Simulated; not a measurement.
# MgB2Fe3Ni3, a composed functional: a self-consistent calculation at fixed positions

Program: an electronic-structure code (development build), plane waves with its own PAW datasets. The cell is a stack of two films. It was generated, and needn't be a real material.

## Input

Lengths are in Å, energies in eV and positions fractional. Keys for the starting density, mixing and convergence are left out.

```yaml
crystal:
  lattice:
    - [3.224889, -0.115129, 0.063862]
    - [0.122601, -3.483545, 0.125389]
    - [0.166472, -0.306937, 8.59492]
  atoms:
    - { symbol: Mg, position: [0.164635, 0.295197, 0.130548] }
    - { symbol: B, position: [0.590708, 0.808726, 0.228745] }
    - { symbol: B, position: [0.560375, 0.795281, 0.044022] }
    - { symbol: Fe, position: [0.912754, 0.944047, 0.403562] }
    - { symbol: Fe, position: [0.96768, 0.399882, 0.645181] }
    - { symbol: Fe, position: [0.965752, 0.955863, 0.845166] }
    - { symbol: Ni, position: [0.438156, 0.472504, 0.398926] }
    - { symbol: Ni, position: [0.438202, 0.893947, 0.63678] }
    - { symbol: Ni, position: [0.405623, 0.4494, 0.850322] }
kpoints:
  mp_grid: { grid: [6, 5, 2], shift: [0.5, 0.5, 0.0] }
magnetization:
  spin_polarized: false
scf:
  occupations: { method: fermi_dirac, width: 0.1425 }
  lower_state_search: "off"
hamiltonian:
  pseudopotentials: { kind: paw }
  xc: { exchange: slater, correlation: pbe }
basis:
  ecutwfc: 420
```

## Result

- Free energy: -32584.2483 eV per cell, -3620.4720 eV per atom (its zero depends on the PAW datasets)
- Energy extrapolated to zero smearing: -32583.8063 eV per cell
- Valence electrons: 118
- k-points at the start of the run: 30
- Spin: not polarised

Electrons near each atom are the smooth valence density's integral over a sphere (radii in Å: Mg 1.40, B 1.15, Fe 1.40, Ni 1.38). The spheres may overlap, only waves up to 11 Å⁻¹ are summed, and the values aren't ionic charges.

| Atom | Electrons |
|---|---|
| Mg 1 | 9.44 |
| B 2 | 3.25 |
| B 3 | 2.93 |
| Fe 4 | 16.12 |
| Fe 5 | 16.21 |
| Fe 6 | 16.28 |
| Ni 7 | 18.18 |
| Ni 8 | 18.18 |
| Ni 9 | 18.22 |

Long-wave Fourier components of the smooth valence density, as its integral over the cell times exp(-iG·r), in electrons:

| h k l | d, Å | Re | Im |
|---|---|---|---|
| 0 0 1 | 8.574 | -18.9 | 22.5 |
| 0 0 2 | 4.287 | -6.84 | 16.5 |
| 0 1 0 | 3.471 | -4.20 | -1.77 |
| 0 1 1 | 3.298 | -4.28 | -4.72 |
| 1 0 0 | 3.217 | -3.16 | -12.3 |
| 0 1 -1 | 3.142 | 0.92 | -8.90 |
| 1 0 1 | 3.048 | 7.21 | -5.27 |
| 1 0 -1 | 2.978 | 1.29 | -5.71 |
| 0 0 3 | 2.858 | 0.06 | -9.35 |
| 0 1 2 | 2.794 | -3.76 | -3.26 |
| 1 0 2 | 2.618 | -5.93 | -2.02 |
| 0 1 -2 | 2.610 | 4.44 | 6.30 |
| 1 0 -2 | 2.531 | 2.08 | 6.35 |
| 1 1 0 | 2.445 | 12.4 | 7.76 |

This state isn't known to be the ground state.
